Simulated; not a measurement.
# Zn2V4O8, a composed functional: a self-consistent calculation at fixed positions

Program: an electronic-structure code (development build), plane waves with its own PAW datasets. The cell is a known structure type with other elements put in, at an estimated volume. It was generated, and needn't be a real material.

## Input

Lengths are in Å, energies in eV and positions fractional. Keys for the starting density, mixing and convergence are left out.

```yaml
crystal:
  lattice:
    - [0.0, 4.35297921, 4.35297921]
    - [4.35297921, 0.0, 4.35297921]
    - [4.35297921, 4.35297921, 0.0]
  atoms:
    - { symbol: Zn, position: [0.125, 0.125, 0.125] }
    - { symbol: Zn, position: [0.875, 0.875, 0.875] }
    - { symbol: V, position: [0.5, 0.5, 0.5] }
    - { symbol: V, position: [0.0, 0.5, 0.5] }
    - { symbol: V, position: [0.5, 0.5, 0.0] }
    - { symbol: V, position: [0.5, 0.0, 0.5] }
    - { symbol: O, position: [0.2605, 0.2605, 0.2605] }
    - { symbol: O, position: [0.2815, 0.7395, 0.7395] }
    - { symbol: O, position: [0.2605, 0.2605, 0.7185] }
    - { symbol: O, position: [0.7395, 0.2815, 0.7395] }
    - { symbol: O, position: [0.7185, 0.2605, 0.2605] }
    - { symbol: O, position: [0.7395, 0.7395, 0.7395] }
    - { symbol: O, position: [0.2605, 0.7185, 0.2605] }
    - { symbol: O, position: [0.7395, 0.7395, 0.2815] }
kpoints:
  mp_grid: { grid: [4, 4, 4], shift: [0.0, 0.0, 0.0] }
magnetization:
  spin_polarized: false
scf:
  occupations: { method: fermi_dirac }
  lower_state_search: "off"
hamiltonian:
  pseudopotentials: { kind: paw }
  xc: { exchange: r2scan, correlation: pbe }
basis:
  ecutwfc: 500
```

## Result

- Free energy: -22874.0821 eV per cell, -1633.8630 eV per atom (its zero depends on the PAW datasets)
- Energy extrapolated to zero smearing: -22873.8137 eV per cell
- Valence electrons: 124
- k-points at the start of the run: 8
- Spin: not polarised

Electrons near each atom are the smooth valence density's integral over a sphere (radii in Å: Zn 1.40, V 1.40, O 0.95). The spheres may overlap, only waves up to 11 Å⁻¹ are summed, and the values aren't ionic charges.

| Atom | Electrons |
|---|---|
| Zn 1 | 11.40 |
| Zn 2 | 11.40 |
| V 3 | 12.34 |
| V 4 | 12.34 |
| V 5 | 12.34 |
| V 6 | 12.34 |
| O 7 | 5.73 |
| O 8 | 5.73 |
| O 9 | 5.73 |
| O 10 | 5.73 |
| O 11 | 5.73 |
| O 12 | 5.73 |
| O 13 | 5.73 |
| O 14 | 5.73 |

Long-wave Fourier components of the smooth valence density, as its integral over the cell times exp(-iG·r), in electrons:

| h k l | d, Å | Re | Im |
|---|---|---|---|
| 0 0 1 | 5.026 | -11.2 | 0.00 |
| 0 1 0 | 5.026 | -11.2 | 0.00 |
| 1 0 0 | 5.026 | -11.2 | 0.00 |
| 1 1 1 | 5.026 | 11.2 | 0.00 |
| 0 1 -1 | 3.078 | 17.6 | 0.00 |
| 1 0 -1 | 3.078 | 17.6 | 0.00 |
| 1 1 2 | 3.078 | -17.6 | 0.00 |
| 1 2 1 | 3.078 | -17.6 | 0.00 |
| 1 -1 0 | 3.078 | 17.6 | 0.00 |
| 2 1 1 | 3.078 | -17.6 | 0.00 |
| 0 1 2 | 2.625 | -24.8 | 0.00 |
| 0 2 1 | 2.625 | -24.8 | 0.00 |
| 1 0 2 | 2.625 | -24.8 | 0.00 |
| 1 1 -1 | 2.625 | 24.8 | 0.00 |

This state isn't known to be the ground state.
